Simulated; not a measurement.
# BiAgCs2Ge6, a composed functional: a self-consistent calculation at fixed positions

Program: an electronic-structure code (development build), plane waves with its own PAW datasets. The cell is a known structure type with other elements put in, at an estimated volume. It was generated, and needn't be a real material.

## Input

Lengths are in Å, energies in eV and positions fractional. Keys for the starting density, mixing and convergence are left out.

```yaml
crystal:
  lattice:
    - [0.0, 5.140285, 5.140285]
    - [5.140285, 0.0, 5.140285]
    - [5.140285, 5.140285, 0.0]
  atoms:
    - { symbol: Bi, position: [0.0, 0.0, 0.0] }
    - { symbol: Ag, position: [0.5, 0.5, 0.5] }
    - { symbol: Cs, position: [0.75, 0.75, 0.75] }
    - { symbol: Cs, position: [0.25, 0.25, 0.25] }
    - { symbol: Ge, position: [0.7522, 0.7522, 0.2478] }
    - { symbol: Ge, position: [0.2478, 0.2478, 0.7522] }
    - { symbol: Ge, position: [0.2478, 0.7522, 0.7522] }
    - { symbol: Ge, position: [0.7522, 0.2478, 0.2478] }
    - { symbol: Ge, position: [0.7522, 0.2478, 0.7522] }
    - { symbol: Ge, position: [0.2478, 0.7522, 0.2478] }
kpoints:
  mp_grid: { grid: [2, 2, 2], shift: [0, 0, 0] }
magnetization:
  spin_polarized: false
scf:
  occupations: { method: gaussian, width: 0.0414 }
hamiltonian:
  pseudopotentials: { kind: paw }
  xc:
    exchange: pbe
    correlation: pbe
    exx: { coeff: 0.446, omega: 0.327 }
basis:
  ecutwfc: 420
```

## Result

The hybrid ran on the mesh above. Its free energy and density were then corrected to a 3×3×3 mesh, by adding the change that a PBE run showed between the two meshes.

- Free energy: -57127.5115 eV per cell, -5712.7512 eV per atom (its zero depends on the PAW datasets)
- Valence electrons: 136
- k-points at the start of the run: 3
- Spin: not polarised

Electrons near each atom are the smooth valence density's integral over a sphere (radii in Å: Bi 1.40, Ag 1.40, Cs 1.40, Ge 1.40). The spheres may overlap, only waves up to 11 Å⁻¹ are summed, and the values aren't ionic charges.

| Atom | Electrons |
|---|---|
| Bi 1 | 13.33 |
| Ag 2 | 18.41 |
| Cs 3 | 6.75 |
| Cs 4 | 6.75 |
| Ge 5 | 12.66 |
| Ge 6 | 12.66 |
| Ge 7 | 12.66 |
| Ge 8 | 12.66 |
| Ge 9 | 12.66 |
| Ge 10 | 12.66 |

Long-wave Fourier components of the smooth valence density, as its integral over the cell times exp(-iG·r), in electrons:

| h k l | d, Å | Re | Im |
|---|---|---|---|
| 0 1 0 | 5.936 | -3.51 | 0.00 |
| 1 0 0 | 5.936 | -3.51 | 0.00 |
| 1 1 1 | 5.936 | -3.51 | 0.00 |
| 0 0 1 | 5.936 | -3.51 | 0.00 |
| 0 1 1 | 5.140 | 40.1 | 0.00 |
| 1 0 1 | 5.140 | 40.1 | 0.00 |
| 1 1 0 | 5.140 | 40.1 | 0.00 |
| 1 -1 0 | 3.635 | 10.7 | 0.00 |
| 1 2 1 | 3.635 | 10.7 | 0.00 |
| 2 1 1 | 3.635 | 10.7 | 0.00 |
| 0 1 -1 | 3.635 | 10.7 | 0.00 |
| 1 0 -1 | 3.635 | 10.7 | 0.00 |
| 1 1 2 | 3.635 | 10.7 | 0.00 |
| 0 2 1 | 3.100 | -5.09 | 0.00 |

This state isn't known to be the ground state.
